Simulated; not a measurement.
# NiFe, PBE: a self-consistent calculation at fixed positions

Program: an electronic-structure code (development build), plane waves with its own PAW datasets. The cell is a known structure type with other elements put in, at an estimated volume. It was generated, and needn't be a real material.

## Input

Lengths are in Å, energies in eV and positions fractional. Keys for the starting density, mixing and convergence are left out.

```yaml
crystal:
  lattice:
    - [2.4784966, 0.0, 0.0]
    - [-1.2392483, 2.14644102, 0.0]
    - [0.0, 0.0, 4.0151645]
  atoms:
    - { symbol: Ni, position: [0.333333333, 0.666666667, 0.25], spin: 1.49, spin_axis: [0.0, 0.0, 1.0] }
    - { symbol: Fe, position: [0.666666667, 0.333333333, 0.75], spin: 2.98, spin_axis: [0.86603, 0.0, 0.5] }
kpoints:
  mp_grid: { grid: [8, 8, 5], shift: [0.0, 0.0, 0.0] }
magnetization:
  noncollinear: true
  spin_orbit: false
scf:
  occupations: { method: gaussian, width: 0.0263 }
hamiltonian:
  pseudopotentials: { kind: paw }
  xc: pbe
basis:
  ecutwfc: 420
```

## Result

The moments were held by a constraint that the input above leaves out: spin_locking {"lock_directions": true}.

- Free energy: -10320.0462 eV per cell, -5160.0231 eV per atom (its zero depends on the PAW datasets)
- Energy extrapolated to zero smearing: -10320.0460 eV per cell
- Valence electrons: 34
- k-points at the start of the run: 30
- Spin: spinor wavefunctions
- Total spin moment of the cell: about (2.1, 0.0, 1.8) μB

Electrons near each atom are the smooth valence density's integral over a sphere (radii in Å: Ni 1.38, Fe 1.40). The spheres may overlap, only waves up to 11 Å⁻¹ are summed, and the values aren't ionic charges. The spin moments are the program's own, under a smooth weight round each atom that overlaps its neighbours', so an atom can show some of a neighbour's spin and they needn't add up to the total.

| Atom | Electrons | Spin moment (x, y, z), μB |
|---|---|---|
| Ni 1 | 18.06 | 0.04, 0.00, 0.59 |
| Fe 2 | 16.15 | 2.09, 0.00, 1.21 |

Long-wave Fourier components of the smooth valence density, as the integral over the cell of the density times exp(-iG·r), in electrons:

| h k l | d, Å | Re | Im |
|---|---|---|---|
| 0 0 1 | 4.015 | 0.00 | -2.14 |
| 1 0 0 | 2.146 | -9.98 | -1.84 |
| 1 -1 0 | 2.146 | -9.98 | 1.84 |
| 0 1 0 | 2.146 | -9.98 | 1.84 |
| 0 0 2 | 2.008 | -18.9 | 0.00 |
| 0 1 1 | 1.893 | 15.4 | 1.02 |
| 0 1 -1 | 1.893 | -15.4 | -1.02 |
| 1 0 1 | 1.893 | -15.4 | 1.02 |
| 1 0 -1 | 1.893 | 15.4 | -1.02 |
| 1 -1 1 | 1.893 | 15.4 | 1.02 |
| 1 -1 -1 | 1.893 | -15.4 | -1.02 |
| 1 0 2 | 1.466 | 6.67 | 1.58 |
| 1 0 -2 | 1.466 | 6.67 | 1.58 |
| 1 -1 2 | 1.466 | 6.67 | -1.58 |
